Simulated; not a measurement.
# Sb2O10Si2Sn2, PBE: a self-consistent calculation at fixed positions

Program: an electronic-structure code (development build), plane waves with its own PAW datasets. The cell is a known structure type with other elements put in, then strained and with its atoms displaced. It was generated, and needn't be a real material.

## Input

Lengths are in Å, energies in eV and positions fractional. Keys for the starting density, mixing and convergence are left out.

```yaml
crystal:
  lattice:
    - [-7.153189, -0.057282, 0.239509]
    - [-1.460578, -4.432339, 3.126442]
    - [-1.389393, 4.464786, 3.204324]
  atoms:
    - { symbol: Sb, position: [0.744096, 0.834865, 0.173294] }
    - { symbol: Sb, position: [0.265056, 0.143331, 0.825938] }
    - { symbol: O, position: [0.61478, 0.225529, 0.632776] }
    - { symbol: O, position: [0.882644, 0.355672, 0.767168] }
    - { symbol: O, position: [0.385017, 0.775694, 0.350788] }
    - { symbol: O, position: [0.110005, 0.638614, 0.216387] }
    - { symbol: O, position: [0.249777, 0.441121, 0.54638] }
    - { symbol: O, position: [0.748805, 0.551948, 0.443747] }
    - { symbol: Si, position: [0.237605, 0.817832, 0.190246] }
    - { symbol: Si, position: [0.745177, 0.188608, 0.806199] }
    - { symbol: O, position: [0.126232, 0.080456, 0.265637] }
    - { symbol: O, position: [0.382154, 0.741716, 0.914033] }
    - { symbol: O, position: [0.874037, 0.910439, 0.737258] }
    - { symbol: O, position: [0.629075, 0.283988, 0.090577] }
    - { symbol: Sn, position: [0.513244, 0.498449, 0.491339] }
    - { symbol: Sn, position: [0.003574, 0.520958, 0.517677] }
kpoints:
  mp_grid: { grid: [3, 4, 4], shift: [0.5, 0.5, 0.5] }
magnetization:
  spin_polarized: false
scf:
  occupations: { method: fermi_dirac }
  lower_state_search: "off"
hamiltonian:
  pseudopotentials: { kind: paw }
  xc: pbe
basis:
  ecutwfc: 420
```

## Result

- Free energy: -31956.4396 eV per cell, -1997.2775 eV per atom (its zero depends on the PAW datasets)
- Energy extrapolated to zero smearing: -31956.3446 eV per cell
- Valence electrons: 126
- k-points at the start of the run: 24
- Spin: not polarised

Electrons near each atom are the smooth valence density's integral over a sphere (radii in Å: Sb 1.40, O 0.95, Si 1.40, Sn 1.40). The spheres may overlap, only waves up to 11 Å⁻¹ are summed, and the values aren't ionic charges.

| Atom | Electrons |
|---|---|
| Sb 1 | 12.71 |
| Sb 2 | 12.72 |
| O 3 | 5.97 |
| O 4 | 5.91 |
| O 5 | 5.90 |
| O 6 | 5.92 |
| O 7 | 5.92 |
| O 8 | 5.93 |
| Si 9 | 10.12 |
| Si 10 | 9.74 |
| O 11 | 6.06 |
| O 12 | 5.91 |
| O 13 | 6.01 |
| O 14 | 5.96 |
| Sn 15 | 13.36 |
| Sn 16 | 13.34 |

Long-wave Fourier components of the smooth valence density, as its integral over the cell times exp(-iG·r), in electrons:

| h k l | d, Å | Re | Im |
|---|---|---|---|
| 1 0 0 | 6.423 | -1.60 | 1.22 |
| 0 0 1 | 5.148 | -16.5 | -0.07 |
| 0 1 0 | 5.061 | -14.0 | 2.17 |
| 1 1 0 | 4.970 | -2.03 | -0.90 |
| 1 0 1 | 4.956 | 2.14 | 0.24 |
| 0 1 -1 | 4.448 | 6.11 | -0.61 |
| 1 1 -1 | 3.695 | -2.49 | 0.12 |
| 1 -1 1 | 3.619 | 3.57 | -1.50 |
| 1 1 1 | 3.467 | 0.88 | -3.19 |
| 1 0 -1 | 3.466 | -4.52 | -1.69 |
| 1 -1 0 | 3.408 | 2.70 | -4.13 |
| 2 1 0 | 3.326 | -34.6 | 4.66 |
| 2 0 1 | 3.294 | -36.6 | 3.13 |
| 2 0 0 | 3.212 | -10.7 | -1.04 |

This state isn't known to be the ground state.
